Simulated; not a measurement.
# Bi3Na3Mg3, PBE: a self-consistent calculation at fixed positions

Program: an electronic-structure code (development build), plane waves with its own PAW datasets. The cell is a known structure type with other elements put in, then strained and with its atoms displaced. It was generated, and needn't be a real material.

## Input

Lengths are in Å, energies in eV and positions fractional. Keys for the starting density, mixing and convergence are left out.

```yaml
crystal:
  lattice:
    - [3.844405, 6.673431, -0.166216]
    - [-3.857186, 6.68081, -0.051433]
    - [-0.070341, -0.077007, 4.560268]
  atoms:
    - { symbol: Bi, position: [0.334871, 0.330526, 0.500429] }
    - { symbol: Bi, position: [0.665919, 0.666591, 0.487904] }
    - { symbol: Bi, position: [0.001441, 0.999619, 0.998624] }
    - { symbol: Na, position: [0.572525, 0.43409, 0.00071] }
    - { symbol: Na, position: [0.433862, 0.00063, 0.001959] }
    - { symbol: Na, position: [0.014101, 0.561783, 0.996734] }
    - { symbol: Mg, position: [0.237899, 0.764746, 0.515083] }
    - { symbol: Mg, position: [0.742183, 0.00563, 0.503201] }
    - { symbol: Mg, position: [0.007745, 0.237862, 0.498251] }
kpoints:
  mp_grid: { grid: [3, 3, 4], shift: [0.0, 0.0, 0.0] }
magnetization:
  spin_polarized: false
scf:
  occupations: { method: fermi_dirac, width: 0.1056 }
  lower_state_search: "off"
hamiltonian:
  pseudopotentials: { kind: paw }
  xc: pbe
basis:
  ecutwfc: 420
```

## Result

- Free energy: -47423.0214 eV per cell, -5269.2246 eV per atom (its zero depends on the PAW datasets)
- Energy extrapolated to zero smearing: -47422.9801 eV per cell
- Valence electrons: 102
- k-points at the start of the run: 19
- Spin: not polarised

Electrons near each atom are the smooth valence density's integral over a sphere (radii in Å: Bi 1.40, Na 1.40, Mg 1.40). The spheres may overlap, only waves up to 11 Å⁻¹ are summed, and the values aren't ionic charges.

| Atom | Electrons |
|---|---|
| Bi 1 | 13.01 |
| Bi 2 | 12.98 |
| Bi 3 | 13.05 |
| Na 4 | 8.29 |
| Na 5 | 8.30 |
| Na 6 | 8.29 |
| Mg 7 | 8.89 |
| Mg 8 | 8.89 |
| Mg 9 | 8.89 |

Long-wave Fourier components of the smooth valence density, as the integral over the cell of the density times exp(-iG·r), in electrons:

| h k l | d, Å | Re | Im |
|---|---|---|---|
| 0 1 0 | 6.677 | 3.75 | -0.65 |
| 1 1 0 | 6.674 | 2.41 | -0.18 |
| 1 0 0 | 6.661 | 2.30 | -0.94 |
| 0 0 1 | 4.557 | -13.0 | 0.17 |
| 1 2 0 | 3.857 | 14.6 | 3.94 |
| 1 -1 0 | 3.849 | 13.8 | 3.17 |
| 2 1 0 | 3.848 | 14.9 | -3.43 |
| 1 0 -1 | 3.838 | 4.90 | -0.81 |
| 1 1 -1 | 3.823 | 7.22 | -0.87 |
| 0 1 1 | 3.781 | 4.21 | 0.73 |
| 0 1 -1 | 3.747 | 4.52 | -0.21 |
| 1 1 1 | 3.707 | 4.85 | 1.30 |
| 1 0 1 | 3.688 | 6.89 | 0.54 |
| 0 2 0 | 3.338 | 9.06 | -0.20 |

This state isn't known to be the ground state.
